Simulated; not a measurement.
# Ti4Ge4Gd4, PBE: a self-consistent calculation at fixed positions

Program: an electronic-structure code (development build), plane waves with its own PAW datasets. The cell matches entry 1522057 of the Crystallography Open Database, at 1.004 times its volume per atom.

## Input

Lengths are in Å, energies in eV and positions fractional. Keys for the starting density, mixing and convergence are left out.

```yaml
crystal:
  lattice:
    - [4.07378196, 0.0, 0.0]
    - [0.0, 4.07378196, 0.0]
    - [0.0, 0.0, 15.46815711]
  atoms:
    - { symbol: Ti, position: [0.75, 0.25, 0.0], spin: 1.0 }
    - { symbol: Ti, position: [0.75, 0.25, 0.5], spin: -1.0 }
    - { symbol: Ti, position: [0.25, 0.75, 0.0], spin: 1.0 }
    - { symbol: Ti, position: [0.25, 0.75, 0.5], spin: -1.0 }
    - { symbol: Ge, position: [0.25, 0.25, 0.1185], spin: 0.0 }
    - { symbol: Ge, position: [0.25, 0.25, 0.6185], spin: 0.0 }
    - { symbol: Ge, position: [0.75, 0.75, 0.3815], spin: 0.0 }
    - { symbol: Ge, position: [0.75, 0.75, 0.8815], spin: 0.0 }
    - { symbol: Gd, position: [0.25, 0.25, 0.326], spin: 7.0 }
    - { symbol: Gd, position: [0.25, 0.25, 0.826], spin: -7.0 }
    - { symbol: Gd, position: [0.75, 0.75, 0.174], spin: 7.0 }
    - { symbol: Gd, position: [0.75, 0.75, 0.674], spin: -7.0 }
kpoints:
  mp_grid: { grid: [5, 5, 2], shift: [0.0, 0.0, 0.5] }
magnetization:
  spin_polarized: true
scf:
  occupations: { method: fermi_dirac }
hamiltonian:
  pseudopotentials: { kind: paw }
  xc: pbe
basis:
  ecutwfc: 420
```

## Result

- Free energy: -64515.9688 eV per cell, -5376.3307 eV per atom (its zero depends on the PAW datasets)
- Energy extrapolated to zero smearing: -64515.7943 eV per cell
- Valence electrons: 176
- k-points at the start of the run: 6
- Spin: collinear
- Total spin moment of the cell: about 0.0 μB

Electrons near each atom are the smooth valence density's integral over a sphere (radii in Å: Ti 1.40, Ge 1.40, Gd 1.40). The spheres may overlap, only waves up to 11 Å⁻¹ are summed, and the values aren't ionic charges. The spin moments are the program's own, from other spheres that don't overlap.

| Atom | Electrons | Spin moment, μB |
|---|---|---|
| Ti 1 | 10.84 | 0.33 |
| Ti 2 | 10.84 | -0.33 |
| Ti 3 | 10.84 | 0.33 |
| Ti 4 | 10.84 | -0.33 |
| Ge 5 | 13.15 | -0.04 |
| Ge 6 | 13.15 | 0.04 |
| Ge 7 | 13.15 | -0.03 |
| Ge 8 | 13.15 | 0.03 |
| Gd 9 | 15.74 | 7.16 |
| Gd 10 | 15.74 | -7.16 |
| Gd 11 | 15.74 | 7.15 |
| Gd 12 | 15.74 | -7.15 |

Long-wave Fourier components of the smooth valence density, as its integral over the cell times exp(-iG·r), in electrons:

| h k l | d, Å | Re | Im |
|---|---|---|---|
| 0 0 2 | 7.734 | 10.7 | 0.00 |
| 0 0 4 | 3.867 | -25.8 | 0.00 |
| 0 1 2 | 3.604 | -3.52 | 0.00 |
| 0 1 -2 | 3.604 | 3.52 | 0.00 |
| 1 0 2 | 3.604 | -3.52 | 0.00 |
| 1 0 -2 | 3.604 | 3.52 | 0.00 |
| 1 1 0 | 2.881 | -50.1 | 0.00 |
| 1 -1 0 | 2.881 | 50.1 | 0.00 |
| 0 1 4 | 2.805 | -42.7 | 0.00 |
| 0 1 -4 | 2.805 | 42.7 | 0.00 |
| 1 0 4 | 2.805 | -42.7 | 0.00 |
| 1 0 -4 | 2.805 | 42.7 | 0.00 |
| 1 1 2 | 2.699 | 45.3 | 0.00 |
| 1 1 -2 | 2.699 | 45.3 | 0.00 |

This state isn't known to be the ground state.
